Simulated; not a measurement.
# F6NbHf, PBE: a self-consistent calculation at fixed positions

Program: an electronic-structure code (development build), plane waves with its own PAW datasets. The cell is a known structure type with other elements put in, then strained and with its atoms displaced. It was generated, and needn't be a real material.

## Input

Lengths are in Å, energies in eV and positions fractional. Keys for the starting density, mixing and convergence are left out.

```yaml
crystal:
  lattice:
    - [-0.139713, 3.929775, 3.91163]
    - [3.832807, 0.024044, 3.747874]
    - [3.941235, 3.874447, -0.084384]
  atoms:
    - { symbol: F, position: [0.249233, 0.235566, 0.754128] }
    - { symbol: F, position: [0.760044, 0.756482, 0.234933] }
    - { symbol: F, position: [0.753222, 0.247115, 0.246951] }
    - { symbol: F, position: [0.245376, 0.749386, 0.762728] }
    - { symbol: F, position: [0.247881, 0.761552, 0.240182] }
    - { symbol: F, position: [0.755148, 0.244196, 0.758739] }
    - { symbol: Nb, position: [0.493383, 0.498975, 0.504995] }
    - { symbol: Hf, position: [0.996972, 0.997739, 0.006649] }
kpoints:
  mp_grid: { grid: [4, 4, 4], shift: [0.0, 0.5, 0.5] }
magnetization:
  spin_polarized: false
scf:
  occupations: { method: fermi_dirac }
  lower_state_search: "off"
hamiltonian:
  pseudopotentials: { kind: paw }
  xc: pbe
basis:
  ecutwfc: 420
```

## Result

- Free energy: -25128.4074 eV per cell, -3141.0509 eV per atom (its zero depends on the PAW datasets)
- Energy extrapolated to zero smearing: -25128.2861 eV per cell
- Valence electrons: 81
- k-points at the start of the run: 32
- Spin: not polarised

Electrons near each atom are the smooth valence density's integral over a sphere (radii in Å: F 0.96, Nb 1.40, Hf 1.40). The spheres may overlap, only waves up to 11 Å⁻¹ are summed, and the values aren't ionic charges.

| Atom | Electrons |
|---|---|
| F 1 | 6.87 |
| F 2 | 6.88 |
| F 3 | 6.83 |
| F 4 | 6.83 |
| F 5 | 6.87 |
| F 6 | 6.86 |
| Nb 7 | 12.10 |
| Hf 8 | 25.53 |

Long-wave Fourier components of the smooth valence density, as its integral over the cell times exp(-iG·r), in electrons:

| h k l | d, Å | Re | Im |
|---|---|---|---|
| 1 0 0 | 4.647 | 12.8 | -0.01 |
| 0 0 1 | 4.560 | 13.8 | -0.56 |
| 1 1 1 | 4.432 | 12.9 | -0.32 |
| 0 1 0 | 4.394 | 13.3 | 0.24 |
| 0 1 1 | 3.951 | 40.9 | 0.02 |
| 1 0 1 | 3.889 | 40.7 | -0.54 |
| 1 1 0 | 3.866 | 40.6 | 0.96 |
| 1 0 -1 | 2.855 | 12.8 | 1.68 |
| 1 -1 0 | 2.781 | 12.4 | -0.28 |
| 2 1 1 | 2.770 | 12.4 | 0.78 |
| 1 1 2 | 2.762 | 12.3 | 0.44 |
| 0 1 -1 | 2.715 | 12.2 | 1.89 |
| 1 2 1 | 2.680 | 11.9 | -0.72 |
| 1 -1 -1 | 2.426 | 9.28 | 0.29 |

This state isn't known to be the ground state.
